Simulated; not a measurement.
# Sr2InTaS6, PBEsol: a self-consistent calculation at fixed positions

Program: an electronic-structure code (development build), plane waves with its own PAW datasets. The cell is a known structure type with other elements put in, at an estimated volume. It was generated, and needn't be a real material.

## Input

Lengths are in Å, energies in eV and positions fractional. Keys for the starting density, mixing and convergence are left out.

```yaml
crystal:
  lattice:
    - [0.0, 4.724243, 4.724243]
    - [4.724243, 0.0, 4.724243]
    - [4.724243, 4.724243, 0.0]
  atoms:
    - { symbol: Sr, position: [0.25, 0.25, 0.25] }
    - { symbol: Sr, position: [0.75, 0.75, 0.75] }
    - { symbol: In, position: [0.0, 0.0, 0.0] }
    - { symbol: Ta, position: [0.5, 0.5, 0.5] }
    - { symbol: S, position: [0.7451, 0.2549, 0.2549] }
    - { symbol: S, position: [0.2549, 0.7451, 0.2549] }
    - { symbol: S, position: [0.2549, 0.7451, 0.7451] }
    - { symbol: S, position: [0.7451, 0.2549, 0.7451] }
    - { symbol: S, position: [0.2549, 0.2549, 0.7451] }
    - { symbol: S, position: [0.7451, 0.7451, 0.2549] }
kpoints:
  mp_grid: { grid: [4, 4, 4], shift: [0.0, 0.0, 0.0] }
magnetization:
  spin_polarized: false
scf:
  occupations: { method: fermi_dirac }
  lower_state_search: "off"
hamiltonian:
  pseudopotentials: { kind: paw }
  xc: pbesol
basis:
  ecutwfc: 420
```

## Result

- Free energy: -27636.3401 eV per cell, -2763.6340 eV per atom (its zero depends on the PAW datasets)
- Energy extrapolated to zero smearing: -27636.3332 eV per cell
- Valence electrons: 82
- k-points at the start of the run: 8
- Spin: not polarised

Electrons near each atom are the smooth valence density's integral over a sphere (radii in Å: Sr 1.40, In 1.40, Ta 1.40, S 1.32). The spheres may overlap, only waves up to 11 Å⁻¹ are summed, and the values aren't ionic charges.

| Atom | Electrons |
|---|---|
| Sr 1 | 7.92 |
| Sr 2 | 7.92 |
| In 3 | 11.87 |
| Ta 4 | 11.69 |
| S 5 | 5.55 |
| S 6 | 5.55 |
| S 7 | 5.55 |
| S 8 | 5.55 |
| S 9 | 5.55 |
| S 10 | 5.55 |

Long-wave Fourier components of the smooth valence density, as its integral over the cell times exp(-iG·r), in electrons:

| h k l | d, Å | Re | Im |
|---|---|---|---|
| 0 0 1 | 5.455 | -0.46 | 0.00 |
| 0 1 0 | 5.455 | -0.46 | 0.00 |
| 1 0 0 | 5.455 | -0.46 | 0.00 |
| 1 1 1 | 5.455 | -0.46 | 0.00 |
| 0 1 1 | 4.724 | 14.6 | 0.00 |
| 1 0 1 | 4.724 | 14.6 | 0.00 |
| 1 1 0 | 4.724 | 14.6 | 0.00 |
| 0 1 -1 | 3.341 | 19.4 | 0.00 |
| 1 0 -1 | 3.341 | 19.4 | 0.00 |
| 1 1 2 | 3.341 | 19.4 | 0.00 |
| 1 2 1 | 3.341 | 19.4 | 0.00 |
| 1 -1 0 | 3.341 | 19.4 | 0.00 |
| 2 1 1 | 3.341 | 19.4 | 0.00 |
| 0 1 2 | 2.849 | 1.25 | 0.00 |

This state isn't known to be the ground state.
